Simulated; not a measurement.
# P3Ni6, a composed functional: a self-consistent calculation at fixed positions

Program: an electronic-structure code (development build), plane waves with its own PAW datasets. The cell matches entry 1522619 of the Crystallography Open Database, at 1.045 times its volume per atom.

## Input

Lengths are in Å, energies in eV and positions fractional. Keys for the starting density, mixing and convergence are left out.

```yaml
crystal:
  lattice:
    - [2.973988, 5.151098, 0.0]
    - [-2.973988, 5.151098, 0.0]
    - [0.0, 0.0, 3.421456]
  atoms:
    - { symbol: P, position: [0.3333, 0.3334, 0.0] }
    - { symbol: P, position: [0.6667, 0.6666, 0.0] }
    - { symbol: Ni, position: [0.4, 0.6, 0.5] }
    - { symbol: Ni, position: [0.6, 0.0, 0.5] }
    - { symbol: Ni, position: [0.0, 0.4, 0.5] }
    - { symbol: Ni, position: [0.74, 0.26, 0.0] }
    - { symbol: Ni, position: [0.26, 0.0, 0.0] }
    - { symbol: Ni, position: [0.0, 0.74, 0.0] }
    - { symbol: P, position: [0.0, 0.0, 0.5] }
kpoints:
  mp_grid: { grid: [4, 4, 5], shift: [0.0, 0.0, 0.0] }
magnetization:
  spin_polarized: false
scf:
  occupations: { method: fermi_dirac }
  lower_state_search: "off"
hamiltonian:
  pseudopotentials: { kind: paw }
  xc:
    exchange: { pbe: { weight: 1.0, kappa: 0.956, mu: 0.2057 } }
    correlation: pbesol
basis:
  ecutwfc: 420
```

## Result

- Free energy: -37317.8107 eV per cell, -4146.4234 eV per atom (its zero depends on the PAW datasets)
- Energy extrapolated to zero smearing: -37317.7239 eV per cell
- Valence electrons: 123
- k-points at the start of the run: 21
- Spin: not polarised

Electrons near each atom are the smooth valence density's integral over a sphere (radii in Å: P 1.39, Ni 1.38). The spheres may overlap, only waves up to 11 Å⁻¹ are summed, and the values aren't ionic charges.

| Atom | Electrons |
|---|---|
| P 1 | 5.04 |
| P 2 | 5.04 |
| Ni 3 | 17.77 |
| Ni 4 | 17.76 |
| Ni 5 | 17.77 |
| Ni 6 | 18.21 |
| Ni 7 | 18.21 |
| Ni 8 | 18.21 |
| P 9 | 5.17 |

Long-wave Fourier components of the smooth valence density, as its integral over the cell times exp(-iG·r), in electrons:

| h k l | d, Å | Re | Im |
|---|---|---|---|
| 0 1 0 | 5.151 | 4.14 | 0.00 |
| 1 0 0 | 5.151 | 4.14 | 0.00 |
| 1 1 0 | 5.151 | 4.14 | 0.00 |
| 0 0 1 | 3.421 | 2.25 | 0.00 |
| 1 2 0 | 2.974 | -27.8 | 0.06 |
| 1 -1 0 | 2.974 | -27.8 | 0.06 |
| 2 1 0 | 2.974 | -27.8 | -0.06 |
| 0 1 1 | 2.850 | 16.7 | 0.00 |
| 0 1 -1 | 2.850 | 16.7 | 0.00 |
| 1 0 1 | 2.850 | 16.7 | 0.00 |
| 1 0 -1 | 2.850 | 16.7 | 0.00 |
| 1 1 1 | 2.850 | 16.7 | 0.00 |
| 1 1 -1 | 2.850 | 16.7 | 0.00 |
| 0 2 0 | 2.575 | 7.92 | 0.00 |

This state isn't known to be the ground state.
